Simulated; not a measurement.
# AuMnO2, r2SCAN: a self-consistent calculation at fixed positions

Program: an electronic-structure code (development build), plane waves with its own PAW datasets. The cell is a known structure type with other elements put in, at an estimated volume. It was generated, and needn't be a real material.

## Input

Lengths are in Å, energies in eV and positions fractional. Keys for the starting density, mixing and convergence are left out.

```yaml
crystal:
  lattice:
    - [0.0, 3.008853, 0.0]
    - [2.884701, -1.504426, 0.0]
    - [1.551072, 0.0, -5.954638]
  atoms:
    - { symbol: Au, position: [0.5, 0.0, 0.5] }
    - { symbol: Mn, position: [0.0, 0.0, 0.0] }
    - { symbol: O, position: [0.416, 0.832, 0.857] }
    - { symbol: O, position: [0.584, 0.168, 0.143] }
kpoints:
  mp_grid: { grid: [7, 6, 3], shift: [0.5, 0.0, 0.5] }
magnetization:
  spin_polarized: false
scf:
  occupations: { method: fermi_dirac }
  lower_state_search: "off"
hamiltonian:
  pseudopotentials: { kind: paw }
  xc: r2scan
basis:
  ecutwfc: 500
```

## Result

- Free energy: -18201.9209 eV per cell, -4550.4802 eV per atom (its zero depends on the PAW datasets)
- Energy extrapolated to zero smearing: -18201.8265 eV per cell
- Valence electrons: 46
- k-points at the start of the run: 64
- Spin: not polarised

Electrons near each atom are the smooth valence density's integral over a sphere (radii in Å: Au 1.40, Mn 1.40, O 0.95). The spheres may overlap, only waves up to 11 Å⁻¹ are summed, and the values aren't ionic charges.

| Atom | Electrons |
|---|---|
| Au 1 | 17.77 |
| Mn 2 | 15.50 |
| O 3 | 5.74 |
| O 4 | 5.74 |

Long-wave Fourier components of the smooth valence density, as its integral over the cell times exp(-iG·r), in electrons:

| h k l | d, Å | Re | Im |
|---|---|---|---|
| 0 0 1 | 5.955 | 3.68 | 0.00 |
| 0 0 2 | 2.977 | 20.0 | 0.00 |
| 0 1 1 | 2.815 | -4.23 | 0.00 |
| 0 1 0 | 2.792 | 24.9 | 0.00 |
| 1 0 0 | 2.649 | -7.81 | 0.00 |
| 1 -1 0 | 2.649 | -7.81 | 0.00 |
| 1 0 1 | 2.535 | 17.9 | 0.00 |
| 1 -1 -1 | 2.535 | 17.9 | 0.00 |
| 0 1 2 | 2.354 | 10.8 | 0.00 |
| 1 -1 1 | 2.319 | 10.8 | 0.00 |
| 1 0 -1 | 2.319 | 10.8 | 0.00 |
| 0 1 -1 | 2.313 | 6.86 | 0.00 |
| 1 0 2 | 2.108 | 4.50 | 0.00 |
| 1 -1 -2 | 2.108 | 4.50 | 0.00 |

This state isn't known to be the ground state.
